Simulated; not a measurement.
# Ge, PBE: a self-consistent calculation at fixed positions

Program: an electronic-structure code (development build), plane waves with its own PAW datasets. The system is an isolated atom, molecule or cluster in a periodic box.

## Input

Lengths are in Å, energies in eV and positions fractional. Keys for the starting density, mixing and convergence are left out.

```yaml
crystal:
  lattice:
    - [7.993997, 0.0, 0.0]
    - [0.0, 7.851014, 0.0]
    - [0.0, 0.0, 6.936864]
  atoms:
    - { symbol: Ge, position: [0.20873, 0.907323, 0.989465] }
kpoints:
  mp_grid: { grid: [1, 1, 1], shift: [0.0, 0.0, 0.0] }
magnetization:
  spin_polarized: false
scf:
  occupations: { method: fermi_dirac }
  lower_state_search: "off"
hamiltonian:
  pseudopotentials: { kind: paw }
  xc: pbe
basis:
  ecutwfc: 420
```

## Result

- Free energy: -4290.7966 eV per cell, -4290.7966 eV per atom (its zero depends on the PAW datasets)
- Energy extrapolated to zero smearing: -4290.6061 eV per cell
- Valence electrons: 14
- k-points at the start of the run: 1
- Spin: not polarised

Electrons near each atom are the smooth valence density's integral over a sphere (radii in Å: Ge 1.40). The spheres may overlap, only waves up to 11 Å⁻¹ are summed, and the values aren't ionic charges.

| Atom | Electrons |
|---|---|
| Ge 1 | 12.32 |

Long-wave Fourier components of the smooth valence density, as its integral over the cell times exp(-iG·r), in electrons:

| h k l | d, Å | Re | Im |
|---|---|---|---|
| 1 0 0 | 7.994 | 3.34 | -12.6 |
| 0 1 0 | 7.851 | 10.9 | 7.14 |
| 0 0 1 | 6.937 | 12.7 | 0.84 |
| 1 1 0 | 5.601 | 9.08 | -8.12 |
| 1 -1 0 | 5.601 | -3.87 | -11.6 |
| 1 0 1 | 5.239 | 3.84 | -11.4 |
| 1 0 -1 | 5.239 | 2.30 | -11.8 |
| 0 1 1 | 5.198 | 9.55 | 7.24 |
| 0 1 -1 | 5.198 | 10.4 | 5.91 |
| 1 1 1 | 4.358 | 8.94 | -6.98 |
| 1 1 -1 | 4.358 | 7.93 | -8.10 |
| 1 -1 1 | 4.358 | -2.88 | -11.0 |
| 1 -1 -1 | 4.358 | -4.30 | -10.5 |
| 2 0 0 | 3.997 | -9.50 | -5.42 |

This state isn't known to be the ground state.
